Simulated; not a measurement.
# Sn2Cd2Cu2O8, r2SCAN: a self-consistent calculation at fixed positions

Program: an electronic-structure code (development build), plane waves with its own PAW datasets. The cell is a known structure type with other elements put in, at an estimated volume. It was generated, and needn't be a real material.

## Input

Lengths are in Å, energies in eV and positions fractional. Keys for the starting density, mixing and convergence are left out.

```yaml
crystal:
  lattice:
    - [3.103759, 4.751587, 0.0]
    - [3.103759, -4.751587, 0.0]
    - [0.0, 0.0, -6.955716]
  atoms:
    - { symbol: Sn, position: [0.3608, 0.6392, 0.25] }
    - { symbol: Sn, position: [0.6392, 0.3608, 0.75] }
    - { symbol: Cd, position: [0.0, 0.0, 0.5] }
    - { symbol: Cd, position: [0.0, 0.0, 0.0] }
    - { symbol: Cu, position: [0.6874, 0.3126, 0.25] }
    - { symbol: Cu, position: [0.3126, 0.6874, 0.75] }
    - { symbol: O, position: [0.7133, 0.7639, 0.25] }
    - { symbol: O, position: [0.2867, 0.2361, 0.75] }
    - { symbol: O, position: [0.7639, 0.7133, 0.75] }
    - { symbol: O, position: [0.2361, 0.2867, 0.25] }
    - { symbol: O, position: [0.2533, 0.7467, 0.4577] }
    - { symbol: O, position: [0.7467, 0.2533, 0.9577] }
    - { symbol: O, position: [0.7467, 0.2533, 0.5423] }
    - { symbol: O, position: [0.2533, 0.7467, 0.0423] }
kpoints:
  mp_grid: { grid: [4, 4, 3], shift: [0.0, 0.0, 0.5] }
magnetization:
  spin_polarized: false
scf:
  occupations: { method: fermi_dirac }
  lower_state_search: "off"
hamiltonian:
  pseudopotentials: { kind: paw }
  xc: r2scan
basis:
  ecutwfc: 500
```

## Result

- Free energy: -46413.7905 eV per cell, -3315.2707 eV per atom (its zero depends on the PAW datasets)
- Energy extrapolated to zero smearing: -46413.6030 eV per cell
- Valence electrons: 154
- k-points at the start of the run: 14
- Spin: not polarised

Electrons near each atom are the smooth valence density's integral over a sphere (radii in Å: Sn 1.40, Cd 1.40, Cu 1.40, O 0.95). The spheres may overlap, only waves up to 11 Å⁻¹ are summed, and the values aren't ionic charges.

| Atom | Electrons |
|---|---|
| Sn 1 | 14.11 |
| Sn 2 | 14.11 |
| Cd 3 | 18.45 |
| Cd 4 | 18.45 |
| Cu 5 | 18.00 |
| Cu 6 | 18.00 |
| O 7 | 5.72 |
| O 8 | 5.72 |
| O 9 | 5.72 |
| O 10 | 5.72 |
| O 11 | 5.78 |
| O 12 | 5.78 |
| O 13 | 5.78 |
| O 14 | 5.78 |

Long-wave Fourier components of the smooth valence density, as its integral over the cell times exp(-iG·r), in electrons:

| h k l | d, Å | Re | Im |
|---|---|---|---|
| 0 1 0 | 5.197 | 4.90 | 0.00 |
| 1 0 0 | 5.197 | 4.90 | 0.00 |
| 1 -1 0 | 4.752 | 4.78 | 0.00 |
| 0 1 1 | 4.163 | -8.74 | 0.00 |
| 0 1 -1 | 4.163 | 8.74 | 0.00 |
| 1 0 1 | 4.163 | 8.74 | 0.00 |
| 1 0 -1 | 4.163 | -8.74 | 0.00 |
| 1 -1 1 | 3.924 | 3.18 | 0.00 |
| 1 -1 -1 | 3.924 | -3.18 | 0.00 |
| 0 0 2 | 3.478 | -21.8 | 0.00 |
| 1 1 0 | 3.104 | 73.3 | 0.00 |
| 0 1 2 | 2.890 | 48.2 | 0.00 |
| 0 1 -2 | 2.890 | 48.2 | 0.00 |
| 1 0 2 | 2.890 | 48.2 | 0.00 |

This state isn't known to be the ground state.
